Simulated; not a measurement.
# Ti2Os2, a composed functional: a self-consistent calculation at fixed positions

Program: an electronic-structure code (development build), plane waves with its own PAW datasets. The cell is strained, with displaced atoms. It was generated, and needn't be a real material.

## Input

Lengths are in Å, energies in eV and positions fractional. Keys for the starting density, mixing and convergence are left out.

```yaml
crystal:
  lattice:
    - [3.115415, -0.013651, -3.075422]
    - [-0.02789, 2.964897, -0.014239]
    - [3.018466, -0.042129, 2.978474]
  atoms:
    - { symbol: Ti, position: [0.017513, 0.542046, 0.446164], spin: 1.0 }
    - { symbol: Ti, position: [0.476687, 0.50493, 0.014186], spin: 1.0 }
    - { symbol: Os, position: [0.962229, 0.991799, 0.010603], spin: 2.0 }
    - { symbol: Os, position: [0.460154, 0.993654, 0.513551], spin: 2.0 }
kpoints:
  mp_grid: { grid: [3, 4, 3], shift: [0, 0, 0] }
magnetization:
  spin_polarized: true
scf:
  occupations: { method: fermi_dirac }
hamiltonian:
  pseudopotentials: { kind: paw }
  xc: { preset: r2scan0, exx: 0.103 }
basis:
  ecutwfc: 500
```

## Result

The hybrid ran on the mesh above. Its free energy and density were then corrected to a 4×6×4 mesh, by adding the change that an r2SCAN run showed between the two meshes.

- Free energy: -27801.5764 eV per cell, -6950.3941 eV per atom (its zero depends on the PAW datasets)
- Valence electrons: 56
- k-points at the start of the run: 19
- Spin: collinear, with every site's spin moment under 0.01 μB

Electrons near each atom are the smooth valence density's integral over a sphere (radii in Å: Ti 1.40, Os 1.40). The spheres may overlap, only waves up to 11 Å⁻¹ are summed, and the values aren't ionic charges.

| Atom | Electrons |
|---|---|
| Ti 1 | 11.80 |
| Ti 2 | 11.54 |
| Os 3 | 15.27 |
| Os 4 | 15.25 |

Long-wave Fourier components of the smooth valence density, as its integral over the cell times exp(-iG·r), in electrons:

| h k l | d, Å | Re | Im |
|---|---|---|---|
| 1 0 0 | 4.377 | 0.09 | -2.54 |
| 0 0 1 | 4.240 | 0.49 | -3.65 |
| 1 0 1 | 3.065 | 3.81 | 1.02 |
| 1 0 -1 | 3.026 | 3.72 | 7.37 |
| 0 1 0 | 2.964 | 3.78 | 2.99 |
| 1 -1 0 | 2.462 | -0.01 | -0.05 |
| 0 1 -1 | 2.453 | -1.05 | -3.83 |
| 1 1 0 | 2.447 | 0.38 | 2.90 |
| 0 1 1 | 2.407 | 0.07 | 1.33 |
| 2 0 0 | 2.189 | 20.8 | 5.95 |
| 1 -1 1 | 2.151 | 21.2 | 4.33 |
| 1 1 -1 | 2.128 | 19.5 | 1.75 |
| 0 0 2 | 2.120 | 20.1 | 0.59 |
| 1 1 1 | 2.111 | 21.0 | 2.32 |

This state isn't known to be the ground state.
